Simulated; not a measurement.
# ZrCoSb2, r2SCAN: a self-consistent calculation at fixed positions

Program: an electronic-structure code (development build), plane waves with its own PAW datasets. The cell is a known structure type with other elements put in, then strained and with its atoms displaced. It was generated, and needn't be a real material.

## Input

Lengths are in Å, energies in eV and positions fractional. Keys for the starting density, mixing and convergence are left out.

```yaml
crystal:
  lattice:
    - [4.109428, 7.3e-05, 0.001005]
    - [-2.054651, 3.55163, -0.00195]
    - [0.001274, -0.00212, 5.219925]
  atoms:
    - { symbol: Zr, position: [0.995346, 0.004227, 0.998462] }
    - { symbol: Co, position: [0.000339, 0.060646, 0.526979] }
    - { symbol: Sb, position: [0.304686, 0.712605, 0.298323] }
    - { symbol: Sb, position: [0.701336, 0.381035, 0.714415] }
kpoints:
  mp_grid: { grid: [5, 5, 4], shift: [0.0, 0.0, 0.5] }
magnetization:
  spin_polarized: false
scf:
  occupations: { method: fermi_dirac, width: 0.0234 }
  lower_state_search: "off"
hamiltonian:
  pseudopotentials: { kind: paw }
  xc: r2scan
basis:
  ecutwfc: 500
```

## Result

- Free energy: -22325.0071 eV per cell, -5581.2518 eV per atom (its zero depends on the PAW datasets)
- Energy extrapolated to zero smearing: -22325.0048 eV per cell
- Valence electrons: 59
- k-points at the start of the run: 50
- Spin: not polarised

Electrons near each atom are the smooth valence density's integral over a sphere (radii in Å: Zr 1.40, Co 1.39, Sb 1.40). The spheres may overlap, only waves up to 11 Å⁻¹ are summed, and the values aren't ionic charges.

| Atom | Electrons |
|---|---|
| Zr 1 | 10.33 |
| Co 2 | 17.20 |
| Sb 3 | 13.39 |
| Sb 4 | 13.49 |

Long-wave Fourier components of the smooth valence density, as its integral over the cell times exp(-iG·r), in electrons:

| h k l | d, Å | Re | Im |
|---|---|---|---|
| 0 0 1 | 5.220 | -12.2 | 2.94 |
| 1 0 0 | 3.557 | 14.4 | 0.31 |
| 1 -1 0 | 3.557 | 7.04 | 1.85 |
| 0 1 0 | 3.552 | 10.0 | -2.32 |
| 1 -1 1 | 2.941 | 8.69 | 1.42 |
| 1 0 1 | 2.939 | -21.2 | 3.26 |
| 1 0 -1 | 2.939 | 10.9 | -1.64 |
| 1 -1 -1 | 2.938 | -14.2 | -9.39 |
| 0 1 -1 | 2.938 | -18.4 | 5.54 |
| 0 1 1 | 2.935 | 11.0 | 0.98 |
| 0 0 2 | 2.610 | 2.26 | -2.72 |
| 1 -1 2 | 2.105 | 15.7 | 1.16 |
| 1 0 2 | 2.104 | 22.1 | -4.11 |
| 1 0 -2 | 2.104 | 10.4 | 3.19 |

This state isn't known to be the ground state.
